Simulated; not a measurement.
# Co, a composed functional: a self-consistent calculation at fixed positions

Program: an electronic-structure code (development build), plane waves with its own PAW datasets. The system is an isolated atom, molecule or cluster in a periodic box.

## Input

Lengths are in Å, energies in eV and positions fractional. Keys for the starting density, mixing and convergence are left out.

```yaml
crystal:
  lattice:
    - [9.58722, 0.0, 0.0]
    - [0.0, 9.339134, 0.0]
    - [0.0, 0.0, 8.948397]
  atoms:
    - { symbol: Co, position: [0.5, 0.5, 0.5], spin: 3.0 }
kpoints:
  mp_grid: { grid: [1, 1, 1], shift: [0, 0, 0] }
magnetization:
  spin_polarized: true
scf:
  occupations: { method: fermi_dirac }
hamiltonian:
  pseudopotentials: { kind: paw }
  xc:
    exchange: pbe
    correlation: pbe
    exx: { coeff: 0.365, omega: 0.26 }
basis:
  ecutwfc: 420
```

## Result

- Free energy: -5120.6164 eV per cell, -5120.6164 eV per atom (its zero depends on the PAW datasets)
- Energy extrapolated to zero smearing: -5120.6164 eV per cell
- Valence electrons: 17
- k-points at the start of the run: 1
- Spin: collinear
- Total spin moment of the cell: about 3.0 μB

Electrons near each atom are the smooth valence density's integral over a sphere (radii in Å: Co 1.39). The spheres may overlap, only waves up to 11 Å⁻¹ are summed, and the values aren't ionic charges. The spin moments are the program's own, from other spheres that don't overlap.

| Atom | Electrons | Spin moment, μB |
|---|---|---|
| Co 1 | 15.84 | 2.99 |

Long-wave Fourier components of the smooth valence density, as its integral over the cell times exp(-iG·r), in electrons:

| h k l | d, Å | Re | Im |
|---|---|---|---|
| 1 0 0 | 9.587 | -16.4 | 0.00 |
| 0 1 0 | 9.339 | -16.4 | 0.00 |
| 0 0 1 | 8.948 | -16.3 | 0.00 |
| 1 1 0 | 6.690 | 15.8 | 0.00 |
| 1 -1 0 | 6.690 | 15.8 | 0.00 |
| 1 0 1 | 6.542 | 15.8 | 0.00 |
| 1 0 -1 | 6.542 | 15.8 | 0.00 |
| 0 1 1 | 6.461 | 15.7 | 0.00 |
| 0 1 -1 | 6.461 | 15.7 | 0.00 |
| 1 1 1 | 5.358 | -15.2 | 0.00 |
| 1 1 -1 | 5.358 | -15.2 | 0.00 |
| 1 -1 1 | 5.358 | -15.2 | 0.00 |
| 1 -1 -1 | 5.358 | -15.2 | 0.00 |
| 2 0 0 | 4.794 | 14.9 | 0.00 |

This state isn't known to be the ground state.
